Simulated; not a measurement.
# F2Fe2H, r2SCAN: a self-consistent calculation at fixed positions

Program: an electronic-structure code (development build), plane waves with its own PAW datasets. The cell is a known structure type with other elements put in, then strained and with its atoms displaced. It was generated, and needn't be a real material.

## Input

Lengths are in Å, energies in eV and positions fractional. Keys for the starting density, mixing and convergence are left out.

```yaml
crystal:
  lattice:
    - [0.077714, 3.479484, -0.056955]
    - [3.260519, 0.077714, -0.008929]
    - [1.68068, 1.852359, -4.124033]
  atoms:
    - { symbol: F, position: [0.399128, 0.359214, 0.27021] }
    - { symbol: F, position: [0.669917, 0.688678, 0.65077] }
    - { symbol: Fe, position: [0.781774, 0.307308, 0.451603] }
    - { symbol: Fe, position: [0.261434, 0.772018, 0.490521] }
    - { symbol: H, position: [0.877931, 0.933948, 0.073203] }
kpoints:
  mp_grid: { grid: [6, 6, 5], shift: [0.5, 0.5, 0.0] }
magnetization:
  spin_polarized: false
scf:
  occupations: { method: fermi_dirac }
  lower_state_search: "off"
hamiltonian:
  pseudopotentials: { kind: paw }
  xc: r2scan
basis:
  ecutwfc: 500
```

## Result

- Free energy: -10597.3423 eV per cell, -2119.4685 eV per atom (its zero depends on the PAW datasets)
- Energy extrapolated to zero smearing: -10597.2270 eV per cell
- Valence electrons: 47
- k-points at the start of the run: 90
- Spin: not polarised

Electrons near each atom are the smooth valence density's integral over a sphere (radii in Å: F 0.96, Fe 1.40, H 0.66). The spheres may overlap, only waves up to 11 Å⁻¹ are summed, and the values aren't ionic charges.

| Atom | Electrons |
|---|---|
| F 1 | 6.93 |
| F 2 | 6.97 |
| Fe 3 | 17.12 |
| Fe 4 | 17.04 |
| H 5 | 0.56 |

Long-wave Fourier components of the smooth valence density, as its integral over the cell times exp(-iG·r), in electrons:

| h k l | d, Å | Re | Im |
|---|---|---|---|
| 0 0 1 | 4.089 | -29.1 | -6.17 |
| 1 0 1 | 3.238 | -2.99 | 0.14 |
| 1 0 0 | 3.160 | -5.08 | 1.82 |
| 0 1 1 | 3.031 | -6.10 | -0.62 |
| 0 1 0 | 3.022 | -7.29 | 1.74 |
| 1 1 1 | 2.433 | -9.89 | 3.35 |
| 1 -1 0 | 2.324 | -9.77 | -2.68 |
| 1 0 2 | 2.182 | 5.50 | 1.52 |
| 1 1 2 | 2.117 | 14.9 | -0.75 |
| 1 0 -1 | 2.110 | 4.05 | -2.05 |
| 0 1 2 | 2.095 | 10.2 | 2.70 |
| 0 1 -1 | 2.086 | 11.4 | -4.53 |
| 1 1 0 | 2.067 | 13.9 | -5.20 |
| 0 0 2 | 2.045 | 10.7 | 2.79 |

This state isn't known to be the ground state.
